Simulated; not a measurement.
# O11SBi4Cd4, r2SCAN: a self-consistent calculation at fixed positions

Program: an electronic-structure code (development build), plane waves with its own PAW datasets. The cell is a crystal's, with a point defect. It was generated, and needn't be a real material.

## Input

Lengths are in Å, energies in eV and positions fractional. Keys for the starting density, mixing and convergence are left out.

```yaml
crystal:
  lattice:
    - [8.852715, 5.095363, -0.00597]
    - [-2.966166, 5.121795, -0.002918]
    - [0.006177, -3.41417, 5.640841]
  atoms:
    - { symbol: O, position: [0.271948, 0.206831, 0.771828] }
    - { symbol: O, position: [0.742652, 0.70308, 0.766258] }
    - { symbol: S, position: [0.154985, 0.736907, 0.839318] }
    - { symbol: O, position: [0.622735, 0.202139, 0.790186] }
    - { symbol: O, position: [0.46652, 0.782296, 0.826829] }
    - { symbol: O, position: [0.950727, 0.279356, 0.785669] }
    - { symbol: O, position: [0.240202, 0.282921, 0.202415] }
    - { symbol: O, position: [0.745956, 0.74208, 0.180092] }
    - { symbol: O, position: [0.358078, 0.815992, 0.214846] }
    - { symbol: O, position: [0.826644, 0.314725, 0.233976] }
    - { symbol: O, position: [0.00503, 0.738099, 0.207403] }
    - { symbol: O, position: [0.531165, 0.274288, 0.233678] }
    - { symbol: Bi, position: [0.149505, 0.529699, 0.042346] }
    - { symbol: Bi, position: [0.65254, 0.983908, 0.972577] }
    - { symbol: Bi, position: [0.348214, 0.06493, 0.029984] }
    - { symbol: Bi, position: [0.800053, 0.509614, 0.91349] }
    - { symbol: Cd, position: [0.066171, 0.229901, 0.390499] }
    - { symbol: Cd, position: [0.569335, 0.701372, 0.380112] }
    - { symbol: Cd, position: [0.439119, 0.350982, 0.631254] }
    - { symbol: Cd, position: [0.930867, 0.772796, 0.597337] }
kpoints:
  mp_grid: { grid: [2, 4, 3], shift: [0.0, 0.5, 0.5] }
magnetization:
  spin_polarized: false
scf:
  occupations: { method: fermi_dirac }
  lower_state_search: "off"
hamiltonian:
  pseudopotentials: { kind: paw }
  xc: r2scan
basis:
  ecutwfc: 500
```

## Result

- Free energy: -89858.5115 eV per cell, -4492.9256 eV per atom (its zero depends on the PAW datasets)
- Energy extrapolated to zero smearing: -89858.4621 eV per cell
- Valence electrons: 212
- k-points at the start of the run: 12
- Spin: not polarised

Electrons near each atom are the smooth valence density's integral over a sphere (radii in Å: O 0.95, S 1.32, Bi 1.40, Cd 1.40). The spheres may overlap, only waves up to 11 Å⁻¹ are summed, and the values aren't ionic charges.

| Atom | Electrons |
|---|---|
| O 1 | 5.55 |
| O 2 | 5.92 |
| S 3 | 5.74 |
| O 4 | 5.65 |
| O 5 | 5.73 |
| O 6 | 5.59 |
| O 7 | 5.79 |
| O 8 | 5.71 |
| O 9 | 5.56 |
| O 10 | 5.48 |
| O 11 | 5.60 |
| O 12 | 5.67 |
| Bi 13 | 13.03 |
| Bi 14 | 13.10 |
| Bi 15 | 13.34 |
| Bi 16 | 13.46 |
| Cd 17 | 18.33 |
| Cd 18 | 18.42 |
| Cd 19 | 18.47 |
| Cd 20 | 18.44 |

Long-wave Fourier components of the smooth valence density, as its integral over the cell times exp(-iG·r), in electrons:

| h k l | d, Å | Re | Im |
|---|---|---|---|
| 1 0 0 | 9.775 | -6.66 | 4.96 |
| 1 0 -1 | 5.644 | 3.41 | 1.39 |
| 0 0 1 | 5.638 | 9.99 | 0.99 |
| 0 1 -1 | 5.243 | 6.58 | 3.64 |
| 0 1 0 | 5.239 | -12.9 | 1.18 |
| 1 -1 0 | 4.906 | 20.4 | -6.71 |
| 1 1 -1 | 4.898 | 9.93 | 0.55 |
| 2 0 0 | 4.888 | 17.6 | -1.44 |
| 1 -1 1 | 4.385 | -23.4 | -3.22 |
| 2 0 -1 | 4.374 | -26.1 | -2.61 |
| 1 1 0 | 4.374 | -38.5 | -2.13 |
| 1 0 1 | 4.367 | -15.7 | -5.42 |
| 2 -1 0 | 3.847 | -2.31 | -0.77 |
| 2 1 -1 | 3.837 | -1.81 | 3.25 |

This state isn't known to be the ground state.
